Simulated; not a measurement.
# Hf2Ir2O6, r2SCAN +U: a self-consistent calculation at fixed positions

Program: an electronic-structure code (development build), plane waves with its own PAW datasets. The cell is a known structure type with other elements put in, at an estimated volume. It was generated, and needn't be a real material.

## Input

Lengths are in Å, energies in eV and positions fractional. Keys for the starting density, mixing and convergence are left out.

```yaml
crystal:
  lattice:
    - [3.04807632, 0.0, 0.0]
    - [1.52403866, -4.79097036, 0.0]
    - [0.0, 0.0, -7.08066466]
  atoms:
    - { symbol: Hf, position: [0.2496, 0.5008, 0.75] }
    - { symbol: Hf, position: [0.7504, 0.4992, 0.25] }
    - { symbol: Ir, position: [0.0, 0.0, 0.0] }
    - { symbol: Ir, position: [0.0, 0.0, 0.5] }
    - { symbol: O, position: [0.92512, 0.14976, 0.75] }
    - { symbol: O, position: [0.07488, 0.85024, 0.25] }
    - { symbol: O, position: [0.62673, 0.74654, 0.95006] }
    - { symbol: O, position: [0.37327, 0.25346, 0.45006] }
    - { symbol: O, position: [0.37327, 0.25346, 0.04994] }
    - { symbol: O, position: [0.62673, 0.74654, 0.54994] }
kpoints:
  mp_grid: { grid: [6, 4, 3], shift: [0.5, 0.5, 0.5] }
magnetization:
  spin_polarized: false
scf:
  occupations: { method: fermi_dirac }
  lower_state_search: "off"
hamiltonian:
  pseudopotentials: { kind: paw }
  xc: r2scan
  hubbard:
    projectors: all-electron-ortho-atomic
    sites: [{ species: Ir, l: d, u_eff: 3.82 }]
basis:
  ecutwfc: 500
```

## Result

- Free energy: -58769.8295 eV per cell, -5876.9830 eV per atom (its zero depends on the PAW datasets)
- Energy extrapolated to zero smearing: -58769.7602 eV per cell
- Valence electrons: 122
- k-points at the start of the run: 24
- Spin: not polarised

Electrons near each atom are the smooth valence density's integral over a sphere (radii in Å: Hf 1.40, Ir 1.40, O 0.95). The spheres may overlap, only waves up to 11 Å⁻¹ are summed, and the values aren't ionic charges.

| Atom | Electrons |
|---|---|
| Hf 1 | 23.94 |
| Hf 2 | 23.94 |
| Ir 3 | 17.13 |
| Ir 4 | 17.13 |
| O 5 | 5.95 |
| O 6 | 5.95 |
| O 7 | 5.85 |
| O 8 | 5.85 |
| O 9 | 5.85 |
| O 10 | 5.85 |

Eigenvalues of the Hubbard occupation matrices (for one spin):

- Ir 3 5d: 0.38 0.39 0.94 0.98 0.99
- Ir 4 5d: 0.38 0.39 0.94 0.98 0.99

Long-wave Fourier components of the smooth valence density, as its integral over the cell times exp(-iG·r), in electrons:

| h k l | d, Å | Re | Im |
|---|---|---|---|
| 0 1 0 | 4.791 | -10.4 | 0.00 |
| 0 1 1 | 3.968 | 1.79 | 0.00 |
| 0 1 -1 | 3.968 | -1.79 | 0.00 |
| 0 0 2 | 3.540 | -9.71 | 0.00 |
| 1 0 0 | 2.905 | 14.9 | 0.00 |
| 1 1 0 | 2.905 | 14.9 | 0.00 |
| 0 1 2 | 2.847 | 47.1 | 0.00 |
| 0 1 -2 | 2.847 | 47.1 | 0.00 |
| 1 0 1 | 2.687 | 24.5 | 0.00 |
| 1 0 -1 | 2.687 | -24.5 | 0.00 |
| 1 1 1 | 2.687 | -24.5 | 0.00 |
| 1 1 -1 | 2.687 | 24.5 | 0.00 |
| 0 2 0 | 2.396 | 27.4 | 0.00 |
| 0 2 1 | 2.269 | 7.20 | 0.00 |

This state isn't known to be the ground state.
